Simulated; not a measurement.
# F12Br2Au2, PBE: a self-consistent calculation at fixed positions

Program: an electronic-structure code (development build), plane waves with its own PAW datasets. The cell is strained, with displaced atoms. It was generated, and needn't be a real material.

## Input

Lengths are in Å, energies in eV and positions fractional. Keys for the starting density, mixing and convergence are left out.

```yaml
crystal:
  lattice:
    - [5.309482, -0.056314, -0.208711]
    - [-0.060625, 5.770883, -0.008083]
    - [-2.02362, 0.006072, 8.749656]
  atoms:
    - { symbol: F, position: [0.360292, 0.046173, 0.285039] }
    - { symbol: F, position: [0.654199, 0.538214, 0.708947] }
    - { symbol: F, position: [0.799696, 0.925612, 0.406424] }
    - { symbol: F, position: [0.17803, 0.405999, 0.572258] }
    - { symbol: F, position: [0.733698, 0.465548, 0.377187] }
    - { symbol: F, position: [0.259801, 0.965936, 0.620126] }
    - { symbol: F, position: [0.31038, 0.019959, 0.966716] }
    - { symbol: F, position: [0.73153, 0.511337, 0.072321] }
    - { symbol: F, position: [0.170534, 0.447093, 0.919952] }
    - { symbol: F, position: [0.83192, 0.917105, 0.074318] }
    - { symbol: Br, position: [0.490653, 0.258133, 0.684144] }
    - { symbol: Br, position: [0.56848, 0.758903, 0.328917] }
    - { symbol: Au, position: [0.251379, 0.249672, 0.093516] }
    - { symbol: Au, position: [0.737247, 0.726977, 0.893218] }
    - { symbol: F, position: [0.244194, 0.54987, 0.237394] }
    - { symbol: F, position: [0.787023, 0.043146, 0.785089] }
kpoints:
  mp_grid: { grid: [4, 3, 2], shift: [0.5, 0.0, 0.5] }
magnetization:
  spin_polarized: false
scf:
  occupations: { method: fermi_dirac }
  lower_state_search: "off"
hamiltonian:
  pseudopotentials: { kind: paw }
  xc: pbe
basis:
  ecutwfc: 420
```

## Result

- Free energy: -41544.2763 eV per cell, -2596.5173 eV per atom (its zero depends on the PAW datasets)
- Energy extrapolated to zero smearing: -41544.2609 eV per cell
- Valence electrons: 136
- k-points at the start of the run: 12
- Spin: not polarised

Electrons near each atom are the smooth valence density's integral over a sphere (radii in Å: F 0.96, Br 1.40, Au 1.40). The spheres may overlap, only waves up to 11 Å⁻¹ are summed, and the values aren't ionic charges.

| Atom | Electrons |
|---|---|
| F 1 | 6.68 |
| F 2 | 6.78 |
| F 3 | 6.87 |
| F 4 | 6.58 |
| F 5 | 6.60 |
| F 6 | 6.56 |
| F 7 | 6.71 |
| F 8 | 6.59 |
| F 9 | 6.68 |
| F 10 | 6.65 |
| Br 11 | 6.43 |
| Br 12 | 7.53 |
| Au 13 | 18.12 |
| Au 14 | 17.97 |
| F 15 | 6.64 |
| F 16 | 6.63 |

Long-wave Fourier components of the smooth valence density, as its integral over the cell times exp(-iG·r), in electrons:

| h k l | d, Å | Re | Im |
|---|---|---|---|
| 0 0 1 | 8.663 | 25.2 | -1.12 |
| 0 1 0 | 5.770 | -2.45 | -0.20 |
| 1 0 0 | 5.125 | -9.51 | 2.22 |
| 1 0 -1 | 5.030 | 18.4 | -1.48 |
| 0 1 -1 | 4.811 | 4.66 | -0.29 |
| 0 1 1 | 4.793 | -5.71 | 0.45 |
| 0 0 2 | 4.332 | 4.61 | 1.04 |
| 1 0 1 | 3.976 | -9.63 | 0.29 |
| 1 -1 0 | 3.873 | 35.3 | -3.41 |
| 1 0 -2 | 3.845 | 43.9 | -3.32 |
| 1 -1 -1 | 3.827 | 19.5 | -2.70 |
| 1 1 0 | 3.792 | -37.1 | -4.38 |
| 1 1 -1 | 3.757 | -22.4 | -2.70 |
| 0 1 -2 | 3.471 | 25.6 | -4.53 |

This state isn't known to be the ground state.
